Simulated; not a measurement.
# COSF2H2, revPBE0: a self-consistent calculation at fixed positions

Program: an electronic-structure code (development build), plane waves with its own PAW datasets. The system is an isolated atom, molecule or cluster in a periodic box.

## Input

Lengths are in Å, energies in eV and positions fractional. Keys for the starting density, mixing and convergence are left out.

```yaml
crystal:
  lattice:
    - [10.152997, 0.0, 0.0]
    - [0.0, 11.139633, 0.0]
    - [0.0, 0.0, 10.858928]
  atoms:
    - { symbol: C, position: [0.497986029, 0.54934485, 0.476552865] }
    - { symbol: O, position: [0.610702144, 0.508373788, 0.52240691] }
    - { symbol: S, position: [0.587277861, 0.354817816, 0.541079324] }
    - { symbol: F, position: [0.389297856, 0.535271279, 0.546492443] }
    - { symbol: H, position: [0.509640191, 0.645182184, 0.459466577] }
    - { symbol: F, position: [0.469915004, 0.507111085, 0.363989914] }
    - { symbol: H, position: [0.494533908, 0.359620122, 0.636010086] }
kpoints:
  mp_grid: { grid: [1, 1, 1], shift: [0, 0, 0] }
magnetization:
  spin_polarized: false
scf:
  occupations: { method: fermi_dirac, width: 0.0169 }
hamiltonian:
  pseudopotentials: { kind: paw }
  xc: revpbe0
basis:
  ecutwfc: 420
```

## Result

- Free energy: -3372.9600 eV per cell, -481.8514 eV per atom (its zero depends on the PAW datasets)
- Valence electrons: 32
- k-points at the start of the run: 1
- Spin: not polarised

Electrons near each atom are the smooth valence density's integral over a sphere (radii in Å: C 1.06, O 0.95, S 1.32, F 0.96, H 0.66). The spheres may overlap, only waves up to 11 Å⁻¹ are summed, and the values aren't ionic charges.

| Atom | Electrons |
|---|---|
| C 1 | 5.78 |
| O 2 | 5.96 |
| S 3 | 5.64 |
| F 4 | 6.89 |
| H 5 | 0.91 |
| F 6 | 6.90 |
| H 7 | 0.72 |

Long-wave Fourier components of the smooth valence density, as its integral over the cell times exp(-iG·r), in electrons:

| h k l | d, Å | Re | Im |
|---|---|---|---|
| 0 1 0 | 11.140 | -27.8 | -1.17 |
| 0 0 1 | 10.859 | -27.6 | -1.09 |
| 1 0 0 | 10.153 | -26.7 | 0.93 |
| 0 1 1 | 7.776 | 25.4 | 2.61 |
| 0 1 -1 | 7.776 | 22.2 | -0.97 |
| 1 1 0 | 7.504 | 26.1 | 0.95 |
| 1 -1 0 | 7.504 | 20.3 | -0.57 |
| 1 0 1 | 7.416 | 21.8 | 0.66 |
| 1 0 -1 | 7.416 | 23.7 | -3.16 |
| 1 1 1 | 6.173 | -23.1 | -1.93 |
| 1 1 -1 | 6.173 | -21.5 | 1.45 |
| 1 -1 1 | 6.173 | -14.9 | -2.48 |
| 1 -1 -1 | 6.173 | -19.1 | 3.92 |
| 0 2 0 | 5.570 | 18.9 | -1.33 |

This state isn't known to be the ground state.
